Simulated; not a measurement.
# BrS2Be, Hartree-Fock: a self-consistent calculation at fixed positions

Program: an electronic-structure code (development build), plane waves with its own PAW datasets. The cell is a known structure type with other elements put in, at an estimated volume. It was generated, and needn't be a real material.

## Input

Lengths are in Å, energies in eV and positions fractional. Keys for the starting density, mixing and convergence are left out.

```yaml
crystal:
  lattice:
    - [1.821221, 3.154441, 0.0]
    - [-1.821221, 3.154441, 0.0]
    - [0.0, -2.102961, 6.94781]
  atoms:
    - { symbol: Br, position: [0.5, 0.5, 0.5] }
    - { symbol: S, position: [0.2303, 0.2303, 0.6909] }
    - { symbol: S, position: [0.7697, 0.7697, 0.3091] }
    - { symbol: Be, position: [0.0, 0.0, 0.0] }
kpoints:
  mp_grid: { grid: [4, 4, 2], shift: [0, 0, 0] }
magnetization:
  spin_polarized: false
scf:
  occupations: { method: gaussian, width: 0.0874 }
hamiltonian:
  pseudopotentials: { kind: paw }
  xc: hf
basis:
  ecutwfc: 420
```

## Result

The hybrid ran on the mesh above. Its free energy and density were then corrected to a 6×6×3 mesh, by adding the change that a PBE run showed between the two meshes.

- Free energy: -4597.7347 eV per cell, -1149.4337 eV per atom (its zero depends on the PAW datasets)
- Valence electrons: 21
- k-points at the start of the run: 14
- Spin: not polarised

Electrons near each atom are the smooth valence density's integral over a sphere (radii in Å: Br 1.40, S 1.32, Be 1.31). The spheres may overlap, only waves up to 11 Å⁻¹ are summed, and the values aren't ionic charges.

| Atom | Electrons |
|---|---|
| Br 1 | 6.24 |
| S 2 | 5.22 |
| S 3 | 5.22 |
| Be 4 | 0.87 |

Long-wave Fourier components of the smooth valence density, as its integral over the cell times exp(-iG·r), in electrons:

| h k l | d, Å | Re | Im |
|---|---|---|---|
| 0 0 1 | 6.948 | -8.08 | 0.00 |
| 0 0 2 | 3.474 | -1.03 | 0.00 |
| 1 0 0 | 3.119 | -1.88 | 0.00 |
| 1 1 -1 | 3.119 | -1.82 | 0.00 |
| 0 1 0 | 3.119 | -1.88 | 0.00 |
| 0 1 -1 | 3.019 | -1.94 | 0.00 |
| 1 0 -1 | 3.019 | -1.94 | 0.00 |
| 1 1 0 | 3.019 | -1.97 | 0.00 |
| 1 0 1 | 2.699 | 5.97 | 0.00 |
| 0 1 1 | 2.699 | 5.97 | 0.00 |
| 1 1 -2 | 2.699 | 6.03 | 0.00 |
| 0 1 -2 | 2.515 | 0.24 | 0.00 |
| 1 0 -2 | 2.515 | 0.24 | 0.00 |
| 1 1 1 | 2.515 | 0.28 | 0.00 |

This state isn't known to be the ground state.
